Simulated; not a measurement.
# ZnO2, a composed functional: a self-consistent calculation at fixed positions

Program: an electronic-structure code (development build), plane waves with its own PAW datasets. The cell is a known structure type with other elements put in, at an estimated volume. It was generated, and needn't be a real material.

## Input

Lengths are in Å, energies in eV and positions fractional. Keys for the starting density, mixing and convergence are left out.

```yaml
crystal:
  lattice:
    - [0.0, 2.506525, 2.506525]
    - [2.506525, 0.0, 2.506525]
    - [2.506525, 2.506525, 0.0]
  atoms:
    - { symbol: Zn, position: [0.0, 0.0, 0.0] }
    - { symbol: O, position: [0.25, 0.25, 0.25] }
    - { symbol: O, position: [0.75, 0.75, 0.75] }
kpoints:
  mp_grid: { grid: [6, 6, 6], shift: [0.0, 0.0, 0.0] }
magnetization:
  spin_polarized: false
scf:
  occupations: { method: fermi_dirac }
  lower_state_search: "off"
hamiltonian:
  pseudopotentials: { kind: paw }
  xc: { exchange: r2scan, correlation: pbe }
basis:
  ecutwfc: 500
```

## Result

- Free energy: -4457.5509 eV per cell, -1485.8503 eV per atom (its zero depends on the PAW datasets)
- Energy extrapolated to zero smearing: -4457.4906 eV per cell
- Valence electrons: 24
- k-points at the start of the run: 16
- Spin: not polarised

Electrons near each atom are the smooth valence density's integral over a sphere (radii in Å: Zn 1.40, O 0.95). The spheres may overlap, only waves up to 11 Å⁻¹ are summed, and the values aren't ionic charges.

| Atom | Electrons |
|---|---|
| Zn 1 | 11.38 |
| O 2 | 5.45 |
| O 3 | 5.45 |

Long-wave Fourier components of the smooth valence density, as the integral over the cell of the density times exp(-iG·r), in electrons:

| h k l | d, Å | Re | Im |
|---|---|---|---|
| 0 0 1 | 2.894 | 8.20 | 0.00 |
| 0 1 0 | 2.894 | 8.20 | 0.00 |
| 1 0 0 | 2.894 | 8.20 | 0.00 |
| 1 1 1 | 2.894 | 8.20 | 0.00 |
| 0 1 1 | 2.506 | -0.08 | 0.00 |
| 1 0 1 | 2.506 | -0.08 | 0.00 |
| 1 1 0 | 2.506 | -0.08 | 0.00 |
| 0 1 -1 | 1.772 | 10.7 | 0.00 |
| 1 0 -1 | 1.772 | 10.7 | 0.00 |
| 1 1 2 | 1.772 | 10.7 | 0.00 |
| 1 2 1 | 1.772 | 10.7 | 0.00 |
| 1 -1 0 | 1.772 | 10.7 | 0.00 |
| 2 1 1 | 1.772 | 10.7 | 0.00 |
| 0 1 2 | 1.512 | 4.98 | 0.00 |

This state isn't known to be the ground state.
